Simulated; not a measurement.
# Pd2Ge2Th, PBE: a self-consistent calculation at fixed positions

Program: an electronic-structure code (development build), plane waves with its own PAW datasets. The cell is a known structure type with other elements put in, at an estimated volume. It was generated, and needn't be a real material.

## Input

Lengths are in Å, energies in eV and positions fractional. Keys for the starting density, mixing and convergence are left out.

```yaml
crystal:
  lattice:
    - [0.0, 4.246525, 0.0]
    - [4.246525, 0.0, 0.0]
    - [2.123262, 2.123262, -5.030514]
  atoms:
    - { symbol: Pd, position: [0.75, 0.25, 0.5] }
    - { symbol: Pd, position: [0.25, 0.75, 0.5] }
    - { symbol: Ge, position: [0.375, 0.375, 0.25] }
    - { symbol: Ge, position: [0.625, 0.625, 0.75] }
    - { symbol: Th, position: [0.0, 0.0, 0.0] }
kpoints:
  mp_grid: { grid: [5, 5, 4], shift: [0.5, 0.5, 0.0] }
magnetization:
  spin_polarized: false
scf:
  occupations: { method: fermi_dirac, width: 0.129 }
  lower_state_search: "off"
hamiltonian:
  pseudopotentials: { kind: paw }
  xc: pbe
basis:
  ecutwfc: 420
```

## Result

- Free energy: -35773.2640 eV per cell, -7154.6528 eV per atom (its zero depends on the PAW datasets)
- Energy extrapolated to zero smearing: -35773.2083 eV per cell
- Valence electrons: 76
- k-points at the start of the run: 33
- Spin: not polarised

Electrons near each atom are the smooth valence density's integral over a sphere (radii in Å: Pd 1.40, Ge 1.40, Th 1.40). The spheres may overlap, only waves up to 11 Å⁻¹ are summed, and the values aren't ionic charges.

| Atom | Electrons |
|---|---|
| Pd 1 | 17.64 |
| Pd 2 | 17.64 |
| Ge 3 | 13.40 |
| Ge 4 | 13.40 |
| Th 5 | 8.50 |

Long-wave Fourier components of the smooth valence density, as its integral over the cell times exp(-iG·r), in electrons:

| h k l | d, Å | Re | Im |
|---|---|---|---|
| 0 0 1 | 5.030 | -22.8 | 0.00 |
| 0 1 0 | 3.912 | -9.73 | 0.00 |
| 0 1 1 | 3.912 | -9.73 | 0.00 |
| 1 0 1 | 3.912 | -9.73 | 0.00 |
| 1 0 0 | 3.912 | -9.73 | 0.00 |
| 1 1 1 | 3.003 | -0.28 | 0.00 |
| 1 -1 0 | 3.003 | -0.28 | 0.00 |
| 0 1 2 | 2.632 | 15.4 | 0.00 |
| 0 1 -1 | 2.632 | 15.4 | 0.00 |
| 1 0 2 | 2.632 | 15.4 | 0.00 |
| 1 0 -1 | 2.632 | 15.4 | 0.00 |
| 1 1 0 | 2.578 | 22.9 | 0.00 |
| 1 1 2 | 2.578 | 22.9 | 0.00 |
| 1 -1 1 | 2.578 | 22.9 | 0.00 |

This state isn't known to be the ground state.
